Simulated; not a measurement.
# RhAl, LDA with spin-orbit coupling: a self-consistent calculation at fixed positions

Program: an electronic-structure code (development build), plane waves with its own PAW datasets. The cell is a known structure type with other elements put in, then strained and with its atoms displaced. It was generated, and needn't be a real material.

## Input

Lengths are in Å, energies in eV and positions fractional. Keys for the starting density, mixing and convergence are left out.

```yaml
crystal:
  lattice:
    - [2.89835, 0.086674, -0.029988]
    - [0.086674, 2.927543, 0.006739]
    - [-0.029988, 0.006739, 3.054592]
  atoms:
    - { symbol: Rh, position: [0.506852, 0.51796, 0.479555] }
    - { symbol: Al, position: [0.021897, 0.999327, 0.014603] }
kpoints:
  mp_grid: { grid: [6, 6, 6], shift: [0.5, 0.5, 0.5] }
magnetization:
  noncollinear: true
  spin_orbit: true
scf:
  occupations: { method: fermi_dirac }
hamiltonian:
  pseudopotentials: { kind: paw_fr }
  xc: lda
basis:
  ecutwfc: 420
```

## Result

- Free energy: -6795.3755 eV per cell, -3397.6877 eV per atom (its zero depends on the PAW datasets)
- Energy extrapolated to zero smearing: -6795.3659 eV per cell
- Valence electrons: 20
- k-points at the start of the run: 108
- Spin: spinor wavefunctions, with every site's spin moment under 0.01 μB

Electrons near each atom are the smooth valence density's integral over a sphere (radii in Å: Rh 1.40, Al 1.40). The spheres may overlap, only waves up to 11 Å⁻¹ are summed, and the values aren't ionic charges.

| Atom | Electrons |
|---|---|
| Rh 1 | 16.64 |
| Al 2 | 2.72 |

Long-wave Fourier components of the smooth valence density, as its integral over the cell times exp(-iG·r), in electrons:

| h k l | d, Å | Re | Im |
|---|---|---|---|
| 0 0 1 | 3.054 | -10.2 | -1.49 |
| 0 1 0 | 2.924 | -9.95 | 1.20 |
| 1 0 0 | 2.894 | -9.94 | 0.37 |
| 1 0 -1 | 2.122 | 7.06 | -1.23 |
| 1 1 0 | 2.121 | 7.08 | -1.11 |
| 0 1 1 | 2.118 | 7.13 | 0.12 |
| 0 1 -1 | 2.106 | 6.86 | -1.71 |
| 1 0 1 | 2.080 | 6.89 | 0.61 |
| 1 -1 0 | 1.998 | 6.44 | 0.47 |
| 1 1 -1 | 1.751 | -5.22 | 1.49 |
| 1 1 1 | 1.733 | -5.33 | 0.17 |
| 1 -1 -1 | 1.686 | -5.05 | 0.29 |
| 1 -1 1 | 1.659 | -4.80 | -0.89 |
| 0 0 2 | 1.527 | 3.64 | 1.01 |

This state isn't known to be the ground state.
